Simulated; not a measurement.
# Br4Se4, a composed functional: a self-consistent calculation at fixed positions

Program: an electronic-structure code (development build), plane waves with its own PAW datasets. The cell matches entry 7222752 of the Crystallography Open Database, at 1.015 times its volume per atom.

## Input

Lengths are in Å, energies in eV and positions fractional. Keys for the starting density, mixing and convergence are left out.

```yaml
crystal:
  lattice:
    - [-14.13837, 0.0, 0.0]
    - [0.0, -3.388626, 2.667589]
    - [0.0, 3.388626, 2.667589]
  atoms:
    - { symbol: Br, position: [0.83361, 0.9389, 0.0611] }
    - { symbol: Br, position: [0.16639, 0.0611, 0.9389] }
    - { symbol: Br, position: [0.66639, 0.4389, 0.5611] }
    - { symbol: Br, position: [0.33361, 0.5611, 0.4389] }
    - { symbol: Se, position: [0.94816, 0.1849, 0.4403] }
    - { symbol: Se, position: [0.05184, 0.4403, 0.1849] }
    - { symbol: Se, position: [0.55184, 0.6849, 0.9403] }
    - { symbol: Se, position: [0.44816, 0.9403, 0.6849] }
kpoints:
  mp_grid: { grid: [1, 3, 3], shift: [0, 0, 0] }
magnetization:
  spin_polarized: false
scf:
  occupations: { method: fermi_dirac }
hamiltonian:
  pseudopotentials: { kind: paw }
  xc:
    exchange: pbe
    correlation: pbe
    exx: [{ coeff: 0.184, omega: 0.588 }, { coeff: 0.107 }]
basis:
  ecutwfc: 420
```

## Result

The hybrid ran on the mesh above. Its free energy and density were then corrected to a 2×4×4 mesh, by adding the change that a PBE run showed between the two meshes.

- Free energy: -33018.4541 eV per cell, -4127.3068 eV per atom (its zero depends on the PAW datasets)
- Valence electrons: 92
- k-points at the start of the run: 4
- Spin: not polarised

Electrons near each atom are the smooth valence density's integral over a sphere (radii in Å: Br 1.40, Se 1.40). The spheres may overlap, only waves up to 11 Å⁻¹ are summed, and the values aren't ionic charges.

| Atom | Electrons |
|---|---|
| Br 1 | 6.04 |
| Br 2 | 6.04 |
| Br 3 | 6.04 |
| Br 4 | 6.04 |
| Se 5 | 14.96 |
| Se 6 | 14.96 |
| Se 7 | 14.96 |
| Se 8 | 14.96 |

Long-wave Fourier components of the smooth valence density, as its integral over the cell times exp(-iG·r), in electrons:

| h k l | d, Å | Re | Im |
|---|---|---|---|
| 2 0 0 | 7.069 | 34.8 | 0.00 |
| 1 0 1 | 4.019 | -4.89 | -30.4 |
| 1 0 -1 | 4.019 | -4.89 | 30.4 |
| 1 1 0 | 4.019 | -4.89 | -30.4 |
| 1 -1 0 | 4.019 | -4.89 | 30.4 |
| 2 1 0 | 3.606 | 3.14 | 19.0 |
| 2 -1 0 | 3.606 | -3.14 | 19.0 |
| 2 0 1 | 3.606 | -3.14 | -19.0 |
| 2 0 -1 | 3.606 | 3.14 | -19.0 |
| 4 0 0 | 3.535 | 5.12 | 0.00 |
| 0 1 -1 | 3.389 | 8.23 | 0.00 |
| 1 1 -1 | 3.295 | -22.4 | 0.00 |
| 1 -1 1 | 3.295 | 22.4 | 0.00 |
| 3 0 1 | 3.132 | -17.8 | -15.9 |

This state isn't known to be the ground state.
